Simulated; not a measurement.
# Ge4Tl2, a composed functional: a self-consistent calculation at fixed positions

Program: an electronic-structure code (development build), plane waves with its own PAW datasets. The cell is a crystal's, with a point defect. It was generated, and needn't be a real material.

## Input

Lengths are in Å, energies in eV and positions fractional. Keys for the starting density, mixing and convergence are left out.

```yaml
crystal:
  lattice:
    - [0.00859, 4.224697, 0.03865]
    - [4.244667, 0.00859, 0.054736]
    - [2.034436, 2.051544, -6.741951]
  atoms:
    - { symbol: Ge, position: [0.386848, 0.369136, 0.183191] }
    - { symbol: Ge, position: [0.129758, 0.600097, 0.689843] }
    - { symbol: Ge, position: [0.257855, 0.841414, 0.351434] }
    - { symbol: Tl, position: [0.618058, 0.564089, 0.82637] }
    - { symbol: Tl, position: [0.023293, 0.994283, 0.024565] }
    - { symbol: Ge, position: [0.758451, 0.317403, 0.458464] }
kpoints:
  mp_grid: { grid: [5, 5, 3], shift: [0.0, 0.0, 0.0] }
magnetization:
  spin_polarized: false
scf:
  occupations: { method: fermi_dirac }
  lower_state_search: "off"
hamiltonian:
  pseudopotentials: { kind: paw }
  xc: { exchange: { rpw86: 0.84, b88: 0.16 }, correlation: pbe }
basis:
  ecutwfc: 420
```

## Result

- Free energy: -40325.5905 eV per cell, -6720.9317 eV per atom (its zero depends on the PAW datasets)
- Energy extrapolated to zero smearing: -40325.5515 eV per cell
- Valence electrons: 82
- k-points at the start of the run: 38
- Spin: not polarised

Electrons near each atom are the smooth valence density's integral over a sphere (radii in Å: Ge 1.40, Tl 1.40). The spheres may overlap, only waves up to 11 Å⁻¹ are summed, and the values aren't ionic charges.

| Atom | Electrons |
|---|---|
| Ge 1 | 13.31 |
| Ge 2 | 13.66 |
| Ge 3 | 13.24 |
| Tl 4 | 11.91 |
| Tl 5 | 11.40 |
| Ge 6 | 12.70 |

Long-wave Fourier components of the smooth valence density, as its integral over the cell times exp(-iG·r), in electrons:

| h k l | d, Å | Re | Im |
|---|---|---|---|
| 0 0 1 | 6.786 | -3.19 | -5.11 |
| 0 1 0 | 4.081 | -14.5 | 1.47 |
| 1 0 0 | 4.055 | 1.53 | -10.7 |
| 0 1 1 | 4.020 | -5.65 | -13.4 |
| 1 0 1 | 4.012 | -11.5 | 5.39 |
| 0 0 2 | 3.393 | -5.61 | 4.18 |
| 0 1 -1 | 3.137 | 15.2 | 11.8 |
| 1 0 -1 | 3.117 | 7.84 | -10.1 |
| 1 0 2 | 3.059 | 0.90 | 11.4 |
| 0 1 2 | 3.055 | 8.60 | -4.78 |
| 1 1 1 | 2.999 | -4.56 | -4.14 |
| 1 -1 0 | 2.988 | -3.97 | -11.1 |
| 1 1 0 | 2.776 | 23.7 | 2.39 |
| 1 -1 1 | 2.740 | 23.3 | -1.07 |

This state isn't known to be the ground state.
